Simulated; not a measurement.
# F6Rb2Hf, a composed functional: a self-consistent calculation at fixed positions

Program: an electronic-structure code (development build), plane waves with its own PAW datasets. The cell is a crystal's, with a point defect. It was generated, and needn't be a real material.

## Input

Lengths are in Å, energies in eV and positions fractional. Keys for the starting density, mixing and convergence are left out.

```yaml
crystal:
  lattice:
    - [6.178861, 0.009374, -0.052505]
    - [-3.081312, 5.344881, 0.045482]
    - [-0.041084, 0.017374, 4.821297]
  atoms:
    - { symbol: F, position: [0.125486, 0.787269, 0.218436] }
    - { symbol: F, position: [0.111647, 0.291073, 0.189188] }
    - { symbol: F, position: [0.675009, 0.788985, 0.202828] }
    - { symbol: F, position: [0.831743, 0.164283, 0.811863] }
    - { symbol: F, position: [0.342257, 0.226227, 0.811184] }
    - { symbol: F, position: [0.845055, 0.669897, 0.780927] }
    - { symbol: Rb, position: [0.32988, 0.665395, 0.724205] }
    - { symbol: Rb, position: [0.664537, 0.351564, 0.301062] }
    - { symbol: Hf, position: [0.01821, 0.012068, 0.009644] }
kpoints:
  mp_grid: { grid: [4, 4, 4], shift: [0.5, 0.5, 0.5] }
magnetization:
  spin_polarized: false
scf:
  occupations: { method: cold, width: 0.0757 }
  lower_state_search: "off"
hamiltonian:
  pseudopotentials: { kind: paw }
  xc:
    exchange: { pbe: { weight: 1.0, kappa: 0.972, mu: 0.1923 } }
    correlation: pbe
basis:
  ecutwfc: 420
```

## Result

- Free energy: -27044.1796 eV per cell, -3004.9088 eV per atom (its zero depends on the PAW datasets)
- Energy extrapolated to zero smearing: -27044.1796 eV per cell
- Valence electrons: 86
- k-points at the start of the run: 32
- Spin: not polarised

Electrons near each atom are the smooth valence density's integral over a sphere (radii in Å: F 0.96, Rb 1.40, Hf 1.40). The spheres may overlap, only waves up to 11 Å⁻¹ are summed, and the values aren't ionic charges.

| Atom | Electrons |
|---|---|
| F 1 | 6.72 |
| F 2 | 6.89 |
| F 3 | 6.72 |
| F 4 | 6.73 |
| F 5 | 6.74 |
| F 6 | 6.71 |
| Rb 7 | 7.46 |
| Rb 8 | 7.47 |
| Hf 9 | 24.83 |

Long-wave Fourier components of the smooth valence density, as its integral over the cell times exp(-iG·r), in electrons:

| h k l | d, Å | Re | Im |
|---|---|---|---|
| 1 0 0 | 5.357 | 25.3 | 0.17 |
| 0 1 0 | 5.349 | 17.2 | -1.10 |
| 1 -1 0 | 5.343 | 25.0 | -1.21 |
| 0 0 1 | 4.821 | 30.1 | -1.17 |
| 1 -1 -1 | 3.612 | 23.9 | 3.06 |
| 1 0 -1 | 3.604 | 21.7 | 1.32 |
| 0 1 1 | 3.594 | 24.2 | -4.70 |
| 0 1 -1 | 3.568 | 18.6 | -1.96 |
| 1 0 1 | 3.564 | 23.1 | -6.29 |
| 1 -1 1 | 3.547 | 21.8 | 0.24 |
| 1 1 0 | 3.093 | 15.6 | -2.14 |
| 2 -1 0 | 3.089 | 15.0 | -0.97 |
| 1 -2 0 | 3.084 | 13.0 | 5.20 |
| 2 0 0 | 2.679 | 3.16 | -4.25 |

This state isn't known to be the ground state.
